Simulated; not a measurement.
# SnBe2As2Se6, PBE: a self-consistent calculation at fixed positions

Program: an electronic-structure code (development build), plane waves with its own PAW datasets. The cell is a known structure type with other elements put in, then strained and with its atoms displaced. It was generated, and needn't be a real material.

## Input

Lengths are in Å, energies in eV and positions fractional. Keys for the starting density, mixing and convergence are left out.

```yaml
crystal:
  lattice:
    - [6.549408, -0.0395, 0.078314]
    - [-3.308913, 5.751054, 0.035804]
    - [0.083988, 0.092829, 7.386308]
  atoms:
    - { symbol: Sn, position: [0.995129, 0.961288, 0.009347] }
    - { symbol: Be, position: [0.313194, 0.669416, 0.3693] }
    - { symbol: Be, position: [0.653318, 0.330673, 0.627191] }
    - { symbol: As, position: [0.289017, 0.637606, 0.922906] }
    - { symbol: As, position: [0.697797, 0.368913, 0.072463] }
    - { symbol: Se, position: [0.187899, 0.360946, 0.78158] }
    - { symbol: Se, position: [0.690398, 0.888123, 0.777116] }
    - { symbol: Se, position: [0.11858, 0.774458, 0.753475] }
    - { symbol: Se, position: [0.880055, 0.722145, 0.236147] }
    - { symbol: Se, position: [0.299482, 0.11581, 0.196889] }
    - { symbol: Se, position: [0.888732, 0.192537, 0.21486] }
kpoints:
  mp_grid: { grid: [3, 3, 3], shift: [0.0, 0.5, 0.5] }
magnetization:
  spin_polarized: false
scf:
  occupations: { method: fermi_dirac }
  lower_state_search: "off"
hamiltonian:
  pseudopotentials: { kind: paw }
  xc: pbe
basis:
  ecutwfc: 420
```

## Result

- Free energy: -48724.6387 eV per cell, -4429.5126 eV per atom (its zero depends on the PAW datasets)
- Energy extrapolated to zero smearing: -48724.5463 eV per cell
- Valence electrons: 144
- k-points at the start of the run: 14
- Spin: not polarised

Electrons near each atom are the smooth valence density's integral over a sphere (radii in Å: Sn 1.40, Be 1.31, As 1.40, Se 1.40). The spheres may overlap, only waves up to 11 Å⁻¹ are summed, and the values aren't ionic charges.

| Atom | Electrons |
|---|---|
| Sn 1 | 13.03 |
| Be 2 | 0.95 |
| Be 3 | 0.94 |
| As 4 | 14.91 |
| As 5 | 14.06 |
| Se 6 | 15.59 |
| Se 7 | 15.00 |
| Se 8 | 15.21 |
| Se 9 | 15.44 |
| Se 10 | 15.30 |
| Se 11 | 15.10 |

Long-wave Fourier components of the smooth valence density, as its integral over the cell times exp(-iG·r), in electrons:

| h k l | d, Å | Re | Im |
|---|---|---|---|
| 0 0 1 | 7.383 | 50.1 | 0.36 |
| 0 1 0 | 5.730 | 9.67 | 6.70 |
| 1 -1 0 | 5.716 | 8.21 | -0.60 |
| 1 0 0 | 5.655 | 30.4 | -4.26 |
| 0 1 1 | 4.584 | -25.4 | -10.7 |
| 1 0 1 | 4.563 | 30.9 | -7.97 |
| 1 -1 1 | 4.537 | -28.8 | -7.32 |
| 1 -1 -1 | 4.503 | 34.1 | 5.31 |
| 0 1 -1 | 4.471 | 26.3 | 6.63 |
| 1 0 -1 | 4.419 | -16.4 | 4.40 |
| 0 0 2 | 3.692 | -45.1 | -6.25 |
| 1 -2 0 | 3.317 | 6.03 | -2.73 |
| 1 1 0 | 3.282 | 7.03 | 14.4 |
| 2 -1 0 | 3.274 | 8.18 | -1.58 |

This state isn't known to be the ground state.
